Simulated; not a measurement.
# AgBiSbF12, RPBE: a self-consistent calculation at fixed positions

Program: an electronic-structure code (development build), plane waves with its own PAW datasets. The cell is a crystal's, with a point defect. It was generated, and needn't be a real material.

## Input

Lengths are in Å, energies in eV and positions fractional. Keys for the starting density, mixing and convergence are left out.

```yaml
crystal:
  lattice:
    - [5.149358, -0.006155, -0.003639]
    - [2.246844, 4.86977, -0.005875]
    - [0.139389, 2.253715, 8.350858]
  atoms:
    - { symbol: Ag, position: [0.497094, 0.507627, 0.500213] }
    - { symbol: Bi, position: [0.727104, 0.007964, 0.243193] }
    - { symbol: Sb, position: [0.272678, 0.977175, 0.760917] }
    - { symbol: F, position: [0.376342, 0.215414, 0.228189] }
    - { symbol: F, position: [0.65854, 0.772523, 0.770425] }
    - { symbol: F, position: [0.788276, 0.215792, 0.366251] }
    - { symbol: F, position: [0.22558, 0.768406, 0.622165] }
    - { symbol: F, position: [0.683031, 0.786782, 0.141207] }
    - { symbol: F, position: [0.30511, 0.217652, 0.865838] }
    - { symbol: F, position: [0.795537, 0.246513, 0.062644] }
    - { symbol: F, position: [0.194489, 0.77001, 0.943279] }
    - { symbol: F, position: [0.698645, 0.783133, 0.408222] }
    - { symbol: F, position: [0.323896, 0.238587, 0.555528] }
    - { symbol: F, position: [0.134347, 0.780013, 0.309327] }
    - { symbol: F, position: [0.882566, 0.200698, 0.702892] }
kpoints:
  mp_grid: { grid: [4, 4, 2], shift: [0.5, 0.5, 0.0] }
magnetization:
  spin_polarized: false
scf:
  occupations: { method: fermi_dirac }
  lower_state_search: "off"
hamiltonian:
  pseudopotentials: { kind: paw }
  xc: rpbe
total_charge: 2
basis:
  ecutwfc: 420
```

## Result

- Free energy: -36219.2287 eV per cell, -2414.6152 eV per atom (its zero depends on the PAW datasets)
- Energy extrapolated to zero smearing: -36219.0500 eV per cell
- Valence electrons: 131
- k-points at the start of the run: 16
- Spin: not polarised

Electrons near each atom are the smooth valence density's integral over a sphere (radii in Å: Ag 1.40, Bi 1.40, Sb 1.40, F 0.96). The spheres may overlap, only waves up to 11 Å⁻¹ are summed, and the values aren't ionic charges.

| Atom | Electrons |
|---|---|
| Ag 1 | 17.83 |
| Bi 2 | 15.91 |
| Sb 3 | 14.54 |
| F 4 | 6.95 |
| F 5 | 6.71 |
| F 6 | 6.77 |
| F 7 | 6.73 |
| F 8 | 6.85 |
| F 9 | 6.70 |
| F 10 | 6.62 |
| F 11 | 6.66 |
| F 12 | 6.97 |
| F 13 | 6.69 |
| F 14 | 6.70 |
| F 15 | 6.71 |

Long-wave Fourier components of the smooth valence density, as its integral over the cell times exp(-iG·r), in electrons:

| h k l | d, Å | Re | Im |
|---|---|---|---|
| 0 0 1 | 8.353 | -18.6 | -1.79 |
| 0 1 0 | 4.705 | 19.3 | 1.96 |
| 1 0 0 | 4.656 | -20.6 | -0.16 |
| 0 1 1 | 4.648 | 13.9 | -1.40 |
| 1 1 0 | 4.372 | 14.1 | 1.07 |
| 1 0 -1 | 4.247 | -15.5 | -0.75 |
| 0 0 2 | 4.176 | -13.5 | 2.61 |
| 1 1 1 | 4.136 | 13.5 | -0.32 |
| 1 0 1 | 3.908 | 41.8 | 2.47 |
| 0 1 -1 | 3.708 | 15.4 | -0.84 |
| 1 1 -1 | 3.655 | -40.0 | -3.61 |
| 0 1 2 | 3.626 | -40.3 | 0.39 |
| 1 1 2 | 3.275 | 17.4 | -0.16 |
| 1 0 -2 | 3.272 | -12.6 | -4.90 |

This state isn't known to be the ground state.
